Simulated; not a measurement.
# LuI, PBE: a self-consistent calculation at fixed positions

Program: an electronic-structure code (development build), plane waves with its own PAW datasets. The cell is a known structure type with other elements put in, then strained and with its atoms displaced. It was generated, and needn't be a real material.

## Input

Lengths are in Å, energies in eV and positions fractional. Keys for the starting density, mixing and convergence are left out.

```yaml
crystal:
  lattice:
    - [0.061319, 3.248087, 3.345876]
    - [3.381128, 0.09207, 3.315125]
    - [3.441438, 3.277647, 0.031759]
  atoms:
    - { symbol: Lu, position: [0.979908, 0.010842, 0.002506] }
    - { symbol: I, position: [0.504941, 0.508221, 0.499389] }
kpoints:
  mp_grid: { grid: [5, 5, 5], shift: [0.0, 0.0, 0.0] }
magnetization:
  spin_polarized: false
scf:
  occupations: { method: gaussian, width: 0.0373 }
  lower_state_search: "off"
hamiltonian:
  pseudopotentials: { kind: paw }
  xc: pbe
basis:
  ecutwfc: 420
```

## Result

- Free energy: -22245.2439 eV per cell, -11122.6219 eV per atom (its zero depends on the PAW datasets)
- Energy extrapolated to zero smearing: -22245.2420 eV per cell
- Valence electrons: 42
- k-points at the start of the run: 63
- Spin: not polarised

Electrons near each atom are the smooth valence density's integral over a sphere (radii in Å: Lu 1.40, I 1.40). The spheres may overlap, only waves up to 11 Å⁻¹ are summed, and the values aren't ionic charges.

| Atom | Electrons |
|---|---|
| Lu 1 | 22.70 |
| I 2 | 15.07 |

Long-wave Fourier components of the smooth valence density, as its integral over the cell times exp(-iG·r), in electrons:

| h k l | d, Å | Re | Im |
|---|---|---|---|
| 1 1 1 | 3.885 | 7.31 | 1.79 |
| 0 0 1 | 3.834 | 7.26 | -0.35 |
| 1 0 0 | 3.789 | 7.08 | 2.80 |
| 0 1 0 | 3.741 | 7.17 | -0.69 |
| 0 1 1 | 3.379 | 29.2 | -2.05 |
| 1 1 0 | 3.314 | 28.8 | 0.15 |
| 1 0 1 | 3.215 | 28.3 | 1.67 |
| 1 1 2 | 2.373 | 22.6 | -0.21 |
| 1 0 -1 | 2.366 | 22.5 | 1.80 |
| 1 2 1 | 2.366 | 22.5 | -1.41 |
| 2 1 1 | 2.330 | 22.0 | 1.57 |
| 1 -1 0 | 2.287 | 21.6 | 2.91 |
| 0 1 -1 | 2.286 | 21.8 | -1.17 |
| 1 2 2 | 2.050 | 6.28 | 0.34 |

This state isn't known to be the ground state.
